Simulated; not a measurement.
# Pr2Hf4, a composed functional: a self-consistent calculation at fixed positions

Program: an electronic-structure code (development build), plane waves with its own PAW datasets. The cell is a known structure type with other elements put in, at an estimated volume. It was generated, and needn't be a real material.

## Input

Lengths are in Å, energies in eV and positions fractional. Keys for the starting density, mixing and convergence are left out.

```yaml
crystal:
  lattice:
    - [0.0, 4.219589, 4.219589]
    - [4.219589, 0.0, 4.219589]
    - [4.219589, 4.219589, 0.0]
  atoms:
    - { symbol: Pr, position: [0.0, 0.0, 0.0] }
    - { symbol: Pr, position: [0.25, 0.25, 0.25] }
    - { symbol: Hf, position: [0.625, 0.625, 0.625] }
    - { symbol: Hf, position: [0.125, 0.625, 0.625] }
    - { symbol: Hf, position: [0.625, 0.625, 0.125] }
    - { symbol: Hf, position: [0.625, 0.125, 0.625] }
kpoints:
  mp_grid: { grid: [4, 4, 4], shift: [0.0, 0.0, 0.0] }
magnetization:
  spin_polarized: false
scf:
  occupations: { method: fermi_dirac, width: 0.0119 }
  lower_state_search: "off"
hamiltonian:
  pseudopotentials: { kind: paw }
  xc: { exchange: { pbe: 0.2, slater: 0.8 }, correlation: lyp }
basis:
  ecutwfc: 420
```

## Result

- Free energy: -75241.6781 eV per cell, -12540.2797 eV per atom (its zero depends on the PAW datasets)
- Energy extrapolated to zero smearing: -75241.6663 eV per cell
- Valence electrons: 130
- k-points at the start of the run: 8
- Spin: not polarised

Electrons near each atom are the smooth valence density's integral over a sphere (radii in Å: Pr 1.40, Hf 1.40). The spheres may overlap, only waves up to 11 Å⁻¹ are summed, and the values aren't ionic charges.

| Atom | Electrons |
|---|---|
| Pr 1 | 10.47 |
| Pr 2 | 10.47 |
| Hf 3 | 24.15 |
| Hf 4 | 24.15 |
| Hf 5 | 24.15 |
| Hf 6 | 24.15 |

Long-wave Fourier components of the smooth valence density, as its integral over the cell times exp(-iG·r), in electrons:

| h k l | d, Å | Re | Im |
|---|---|---|---|
| 0 0 1 | 4.872 | -21.9 | 21.9 |
| 0 1 0 | 4.872 | -21.9 | 21.9 |
| 1 0 0 | 4.872 | -21.9 | 21.9 |
| 1 1 1 | 4.872 | -21.9 | -21.9 |
| 0 1 -1 | 2.984 | 11.1 | 0.00 |
| 1 0 -1 | 2.984 | 11.1 | 0.00 |
| 1 1 2 | 2.984 | 11.1 | 0.00 |
| 1 2 1 | 2.984 | 11.1 | 0.00 |
| 1 -1 0 | 2.984 | 11.1 | 0.00 |
| 2 1 1 | 2.984 | 11.1 | 0.00 |
| 0 1 2 | 2.545 | 25.9 | 25.9 |
| 0 2 1 | 2.545 | 25.9 | 25.9 |
| 1 0 2 | 2.545 | 25.9 | 25.9 |
| 1 1 -1 | 2.545 | 25.9 | -25.9 |

This state isn't known to be the ground state.
